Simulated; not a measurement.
# O3CrYb, r2SCAN +U with spin-orbit coupling: a self-consistent calculation at fixed positions

Program: an electronic-structure code (development build), plane waves with its own PAW datasets. The cell is a known structure type with other elements put in, then strained and with its atoms displaced. It was generated, and needn't be a real material.

## Input

Lengths are in Å, energies in eV and positions fractional. Keys for the starting density, mixing and convergence are left out.

```yaml
crystal:
  lattice:
    - [3.868988, -0.043176, -0.02796]
    - [-0.043176, 3.896792, 0.025818]
    - [-0.02796, 0.025818, 3.741698]
  atoms:
    - { symbol: O, position: [0.494596, 0.507115, 0.019321] }
    - { symbol: O, position: [0.996874, 0.512929, 0.517556] }
    - { symbol: O, position: [0.495275, 0.001741, 0.507538] }
    - { symbol: Cr, position: [0.48911, 0.510378, 0.496747] }
    - { symbol: Yb, position: [0.011684, 0.001425, 0.990535] }
kpoints:
  mp_grid: { grid: [5, 5, 5], shift: [0.0, 0.5, 0.5] }
magnetization:
  noncollinear: true
  spin_orbit: true
scf:
  occupations: { method: fermi_dirac }
hamiltonian:
  pseudopotentials: { kind: paw_fr }
  xc: r2scan
  hubbard:
    projectors: all-electron-ortho-atomic
    sites: [{ species: Yb, l: f, u: 2.55, j: 0.34 }]
basis:
  ecutwfc: 500
```

## Result

- Free energy: -18873.6989 eV per cell, -3774.7398 eV per atom (its zero depends on the PAW datasets)
- Energy extrapolated to zero smearing: -18873.5853 eV per cell
- Valence electrons: 56
- k-points at the start of the run: 63
- Spin: spinor wavefunctions, with every site's spin moment under 0.01 μB

Electrons near each atom are the smooth valence density's integral over a sphere (radii in Å: O 0.95, Cr 1.40, Yb 1.40). The spheres may overlap, only waves up to 11 Å⁻¹ are summed, and the values aren't ionic charges.

| Atom | Electrons |
|---|---|
| O 1 | 5.78 |
| O 2 | 5.74 |
| O 3 | 5.74 |
| Cr 4 | 14.75 |
| Yb 5 | 21.89 |

Eigenvalues of the Hubbard occupation matrices (spin and orbital together):

- Yb 5 4f: 0.95 0.95 0.95 0.95 0.96 0.96 0.98 0.98 1.00 1.00 1.00 1.00 1.00 1.00

Long-wave Fourier components of the smooth valence density, as its integral over the cell times exp(-iG·r), in electrons:

| h k l | d, Å | Re | Im |
|---|---|---|---|
| 0 1 0 | 3.896 | 2.98 | 1.12 |
| 1 0 0 | 3.868 | 2.90 | -2.33 |
| 0 0 1 | 3.741 | 2.81 | 1.07 |
| 1 -1 0 | 2.776 | 20.1 | -0.11 |
| 0 1 1 | 2.716 | 19.8 | 0.55 |
| 1 1 0 | 2.715 | 19.8 | -1.11 |
| 1 0 -1 | 2.709 | 19.8 | -2.52 |
| 0 1 -1 | 2.681 | 19.7 | -2.15 |
| 1 0 1 | 2.670 | 19.7 | 1.23 |
| 1 -1 -1 | 2.251 | 16.4 | -0.73 |
| 1 -1 1 | 2.208 | 16.4 | -1.41 |
| 1 1 -1 | 2.198 | 16.0 | -0.94 |
| 1 1 1 | 2.196 | 16.1 | -1.63 |
| 0 2 0 | 1.948 | 26.6 | -1.83 |

A later search on this cell and these settings reached a state 258 meV per atom lower, so the state above isn't the ground state.
